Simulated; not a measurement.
# Ge2Dy, PBE: a self-consistent calculation at fixed positions

Program: an electronic-structure code (development build), plane waves with its own PAW datasets. The cell is a known structure type with other elements put in, then strained and with its atoms displaced. It was generated, and needn't be a real material.

## Input

Lengths are in Å, energies in eV and positions fractional. Keys for the starting density, mixing and convergence are left out.

```yaml
crystal:
  lattice:
    - [3.840586, 0.080073, -0.106032]
    - [-1.850948, 3.412965, 0.104882]
    - [-0.113783, 0.064269, 4.184357]
  atoms:
    - { symbol: Ge, position: [0.307184, 0.68852, 0.475522] }
    - { symbol: Ge, position: [0.595545, 0.268607, 0.521211] }
    - { symbol: Dy, position: [0.997809, 0.019404, 0.003726] }
kpoints:
  mp_grid: { grid: [5, 5, 4], shift: [0.0, 0.0, 0.5] }
magnetization:
  spin_polarized: false
scf:
  occupations: { method: fermi_dirac }
  lower_state_search: "off"
hamiltonian:
  pseudopotentials: { kind: paw }
  xc: pbe
basis:
  ecutwfc: 420
```

## Result

- Free energy: -19191.7589 eV per cell, -6397.2530 eV per atom (its zero depends on the PAW datasets)
- Energy extrapolated to zero smearing: -19191.4097 eV per cell
- Valence electrons: 48
- k-points at the start of the run: 50
- Spin: not polarised

Electrons near each atom are the smooth valence density's integral over a sphere (radii in Å: Ge 1.40, Dy 1.40). The spheres may overlap, only waves up to 11 Å⁻¹ are summed, and the values aren't ionic charges.

| Atom | Electrons |
|---|---|
| Ge 1 | 13.68 |
| Ge 2 | 13.69 |
| Dy 3 | 18.07 |

Long-wave Fourier components of the smooth valence density, as its integral over the cell times exp(-iG·r), in electrons:

| h k l | d, Å | Re | Im |
|---|---|---|---|
| 0 0 1 | 4.178 | -7.00 | -0.59 |
| 0 1 0 | 3.450 | 8.67 | -2.41 |
| 1 0 0 | 3.413 | 1.56 | -3.70 |
| 1 -1 0 | 3.293 | 1.08 | -0.30 |
| 0 1 1 | 2.703 | 18.5 | -0.69 |
| 1 0 -1 | 2.688 | 24.2 | 4.26 |
| 1 -1 -1 | 2.669 | 20.2 | 3.25 |
| 0 1 -1 | 2.619 | 13.2 | -0.89 |
| 1 0 1 | 2.600 | 19.7 | 2.63 |
| 1 -1 1 | 2.510 | 23.1 | 3.46 |
| 0 0 2 | 2.089 | 23.5 | -0.13 |
| 1 1 0 | 2.010 | 20.8 | 4.77 |
| 1 -2 0 | 1.936 | 21.1 | 2.60 |
| 2 -1 0 | 1.917 | 20.6 | 7.66 |

This state isn't known to be the ground state.
